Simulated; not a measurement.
# F8Li2Rb4V2, PBE: a self-consistent calculation at fixed positions

Program: an electronic-structure code (development build), plane waves with its own PAW datasets. The cell is a known structure type with other elements put in, at an estimated volume. It was generated, and needn't be a real material.

## Input

Lengths are in Å, energies in eV and positions fractional. Keys for the starting density, mixing and convergence are left out.

```yaml
crystal:
  lattice:
    - [4.4149556, 4.09171753, 0.0]
    - [4.4149556, -4.09171753, 0.0]
    - [0.03192293, 0.0, -7.95308952]
  atoms:
    - { symbol: F, position: [0.0924, 0.0924, 0.8402] }
    - { symbol: F, position: [0.9076, 0.9076, 0.1598] }
    - { symbol: F, position: [0.2781, 0.2781, 0.5289] }
    - { symbol: F, position: [0.7219, 0.7219, 0.4711] }
    - { symbol: F, position: [0.2066, 0.564, 0.8283] }
    - { symbol: F, position: [0.436, 0.7934, 0.1717] }
    - { symbol: F, position: [0.7934, 0.436, 0.1717] }
    - { symbol: F, position: [0.564, 0.2066, 0.8283] }
    - { symbol: Li, position: [0.1751, 0.8249, 0.0] }
    - { symbol: Li, position: [0.8249, 0.1751, 0.0] }
    - { symbol: Rb, position: [0.2178, 0.7822, 0.5] }
    - { symbol: Rb, position: [0.7822, 0.2178, 0.5] }
    - { symbol: V, position: [0.7146, 0.7146, 0.2443], spin: 2.0 }
    - { symbol: V, position: [0.2854, 0.2854, 0.7557], spin: 2.0 }
    - { symbol: Rb, position: [0.2966, 0.2966, 0.1782] }
    - { symbol: Rb, position: [0.7034, 0.7034, 0.8218] }
kpoints:
  mp_grid: { grid: [3, 3, 3], shift: [0.0, 0.0, 0.0] }
magnetization:
  spin_polarized: true
scf:
  occupations: { method: fermi_dirac, width: 0.0986 }
hamiltonian:
  pseudopotentials: { kind: paw }
  xc: pbe
basis:
  ecutwfc: 420
```

## Result

- Free energy: -25778.1871 eV per cell, -1611.1367 eV per atom (its zero depends on the PAW datasets)
- Energy extrapolated to zero smearing: -25778.0243 eV per cell
- Valence electrons: 124
- k-points at the start of the run: 10
- Spin: collinear
- Total spin moment of the cell: about 6.5 μB

Electrons near each atom are the smooth valence density's integral over a sphere (radii in Å: F 0.96, Li 1.40, Rb 1.40, V 1.40). The spheres may overlap, only waves up to 11 Å⁻¹ are summed, and the values aren't ionic charges. The spin moments are the program's own, from other spheres that don't overlap.

| Atom | Electrons | Spin moment, μB |
|---|---|---|
| F 1 | 6.76 | 0.05 |
| F 2 | 6.76 | 0.05 |
| F 3 | 6.76 | 0.05 |
| F 4 | 6.76 | 0.05 |
| F 5 | 6.76 | 0.05 |
| F 6 | 6.76 | 0.05 |
| F 7 | 6.76 | 0.05 |
| F 8 | 6.76 | 0.05 |
| Li 9 | 2.91 | 0.01 |
| Li 10 | 2.91 | 0.01 |
| Rb 11 | 7.48 | 0.03 |
| Rb 12 | 7.48 | 0.03 |
| V 13 | 13.73 | 1.77 |
| V 14 | 13.73 | 1.77 |
| Rb 15 | 7.48 | 0.02 |
| Rb 16 | 7.48 | 0.02 |

Long-wave Fourier components of the smooth valence density, as its integral over the cell times exp(-iG·r), in electrons:

| h k l | d, Å | Re | Im |
|---|---|---|---|
| 0 0 1 | 7.953 | 4.07 | 0.00 |
| 0 1 0 | 6.002 | -3.94 | 0.00 |
| 1 0 0 | 6.002 | -3.94 | 0.00 |
| 0 1 1 | 4.797 | 26.3 | 0.00 |
| 1 0 1 | 4.797 | 26.3 | 0.00 |
| 0 1 -1 | 4.785 | -22.6 | 0.00 |
| 1 0 -1 | 4.785 | -22.6 | 0.00 |
| 1 1 0 | 4.415 | -15.7 | 0.00 |
| 1 -1 0 | 4.092 | 27.4 | 0.00 |
| 0 0 2 | 3.977 | -18.6 | 0.00 |
| 1 1 1 | 3.867 | -11.4 | 0.00 |
| 1 1 -1 | 3.853 | 19.6 | 0.00 |
| 1 -1 1 | 3.638 | -0.24 | 0.00 |
| 1 -1 -1 | 3.638 | -0.24 | 0.00 |

This state isn't known to be the ground state.
